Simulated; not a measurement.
# Mg2Cu4O8, RPBE: a self-consistent calculation at fixed positions

Program: an electronic-structure code (development build), plane waves with its own PAW datasets. The cell is a known structure type with other elements put in, at an estimated volume. It was generated, and needn't be a real material.

## Input

Lengths are in Å, energies in eV and positions fractional. Keys for the starting density, mixing and convergence are left out.

```yaml
crystal:
  lattice:
    - [0.0, 4.16732164, 4.16732164]
    - [4.16732164, 0.0, 4.16732164]
    - [4.16732164, 4.16732164, 0.0]
  atoms:
    - { symbol: Mg, position: [0.125, 0.125, 0.125] }
    - { symbol: Mg, position: [0.875, 0.875, 0.875] }
    - { symbol: Cu, position: [0.5, 0.5, 0.5] }
    - { symbol: Cu, position: [0.0, 0.5, 0.5] }
    - { symbol: Cu, position: [0.5, 0.5, 0.0] }
    - { symbol: Cu, position: [0.5, 0.0, 0.5] }
    - { symbol: O, position: [0.2618, 0.2618, 0.2618] }
    - { symbol: O, position: [0.2854, 0.7382, 0.7382] }
    - { symbol: O, position: [0.2618, 0.2618, 0.7146] }
    - { symbol: O, position: [0.7382, 0.2854, 0.7382] }
    - { symbol: O, position: [0.7146, 0.2618, 0.2618] }
    - { symbol: O, position: [0.7382, 0.7382, 0.7382] }
    - { symbol: O, position: [0.2618, 0.7146, 0.2618] }
    - { symbol: O, position: [0.7382, 0.7382, 0.2854] }
kpoints:
  mp_grid: { grid: [4, 4, 4], shift: [0.0, 0.0, 0.0] }
magnetization:
  spin_polarized: false
scf:
  occupations: { method: gaussian, width: 0.0112 }
  lower_state_search: "off"
hamiltonian:
  pseudopotentials: { kind: paw }
  xc: rpbe
basis:
  ecutwfc: 420
```

## Result

- Free energy: -34921.3134 eV per cell, -2494.3795 eV per atom (its zero depends on the PAW datasets)
- Energy extrapolated to zero smearing: -34921.3129 eV per cell
- Valence electrons: 144
- k-points at the start of the run: 8
- Spin: not polarised

Electrons near each atom are the smooth valence density's integral over a sphere (radii in Å: Mg 1.40, Cu 1.40, O 0.95). The spheres may overlap, only waves up to 11 Å⁻¹ are summed, and the values aren't ionic charges.

| Atom | Electrons |
|---|---|
| Mg 1 | 9.67 |
| Mg 2 | 9.67 |
| Cu 3 | 19.27 |
| Cu 4 | 19.27 |
| Cu 5 | 19.27 |
| Cu 6 | 19.27 |
| O 7 | 5.66 |
| O 8 | 5.66 |
| O 9 | 5.66 |
| O 10 | 5.66 |
| O 11 | 5.66 |
| O 12 | 5.66 |
| O 13 | 5.66 |
| O 14 | 5.66 |

Long-wave Fourier components of the smooth valence density, as its integral over the cell times exp(-iG·r), in electrons:

| h k l | d, Å | Re | Im |
|---|---|---|---|
| 0 0 1 | 4.812 | -26.5 | 0.00 |
| 0 1 0 | 4.812 | -26.5 | 0.00 |
| 1 0 0 | 4.812 | -26.5 | 0.00 |
| 1 1 1 | 4.812 | 26.5 | 0.00 |
| 1 2 1 | 2.947 | -14.9 | 0.00 |
| 2 1 1 | 2.947 | -14.9 | 0.00 |
| 0 1 -1 | 2.947 | 14.9 | 0.00 |
| 1 0 -1 | 2.947 | 14.9 | 0.00 |
| 1 1 2 | 2.947 | -14.9 | 0.00 |
| 1 -1 0 | 2.947 | 14.9 | 0.00 |
| 0 1 2 | 2.513 | -34.5 | 0.00 |
| 0 2 1 | 2.513 | -34.5 | 0.00 |
| 1 0 2 | 2.513 | -34.5 | 0.00 |
| 1 1 -1 | 2.513 | 34.5 | 0.00 |

This state isn't known to be the ground state.
